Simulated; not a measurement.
# Cl6Rb2Hf, HSE06: a self-consistent calculation at fixed positions

Program: an electronic-structure code (development build), plane waves with its own PAW datasets. The cell is a known structure type with other elements put in, then strained and with its atoms displaced. It was generated, and needn't be a real material.

## Input

Lengths are in Å, energies in eV and positions fractional. Keys for the starting density, mixing and convergence are left out.

```yaml
crystal:
  lattice:
    - [0.129938, 5.414815, 5.20723]
    - [5.384623, 0.070655, 5.266513]
    - [5.425731, 5.515206, 0.029547]
  atoms:
    - { symbol: Cl, position: [0.754773, 0.279337, 0.247418] }
    - { symbol: Cl, position: [0.292553, 0.745473, 0.217344] }
    - { symbol: Cl, position: [0.291435, 0.810021, 0.712071] }
    - { symbol: Cl, position: [0.734574, 0.205365, 0.754994] }
    - { symbol: Cl, position: [0.292751, 0.22785, 0.700847] }
    - { symbol: Cl, position: [0.696942, 0.758103, 0.256397] }
    - { symbol: Rb, position: [0.274851, 0.220288, 0.258237] }
    - { symbol: Rb, position: [0.719055, 0.72755, 0.78721] }
    - { symbol: Hf, position: [0.988709, 0.979461, 0.046692] }
kpoints:
  mp_grid: { grid: [2, 2, 2], shift: [0, 0, 0] }
magnetization:
  spin_polarized: false
scf:
  occupations: { method: methfessel_paxton, width: 0.2172 }
hamiltonian:
  pseudopotentials: { kind: paw }
  xc: hse06
basis:
  ecutwfc: 420
```

## Result

The hybrid ran on the mesh above. Its free energy and density were then corrected to a 3×3×3 mesh, by adding the change that a PBE run showed between the two meshes.

- Free energy: -28756.9705 eV per cell, -3195.2189 eV per atom (its zero depends on the PAW datasets)
- Valence electrons: 86
- k-points at the start of the run: 8
- Spin: not polarised

Electrons near each atom are the smooth valence density's integral over a sphere (radii in Å: Cl 1.28, Rb 1.40, Hf 1.40). The spheres may overlap, only waves up to 11 Å⁻¹ are summed, and the values aren't ionic charges.

| Atom | Electrons |
|---|---|
| Cl 1 | 6.16 |
| Cl 2 | 6.19 |
| Cl 3 | 6.19 |
| Cl 4 | 6.15 |
| Cl 5 | 6.16 |
| Cl 6 | 6.16 |
| Rb 7 | 7.44 |
| Rb 8 | 7.44 |
| Hf 9 | 23.27 |

Long-wave Fourier components of the smooth valence density, as its integral over the cell times exp(-iG·r), in electrons:

| h k l | d, Å | Re | Im |
|---|---|---|---|
| 1 1 1 | 6.240 | 22.1 | -2.78 |
| 0 0 1 | 6.192 | 21.1 | -6.72 |
| 0 1 0 | 6.135 | 26.7 | 2.77 |
| 1 0 0 | 6.042 | 13.0 | 1.74 |
| 1 0 1 | 5.428 | 19.5 | -1.53 |
| 0 1 1 | 5.338 | 19.1 | 2.61 |
| 1 1 0 | 5.221 | 18.3 | -2.72 |
| 1 1 2 | 3.868 | 19.3 | -6.10 |
| 0 1 -1 | 3.774 | 18.1 | 7.90 |
| 1 2 1 | 3.765 | 21.6 | 8.13 |
| 2 1 1 | 3.752 | 20.5 | -6.38 |
| 1 -1 0 | 3.747 | 20.0 | -1.76 |
| 1 0 -1 | 3.701 | 19.7 | 10.3 |
| 1 0 2 | 3.285 | 14.0 | -9.16 |

This state isn't known to be the ground state.
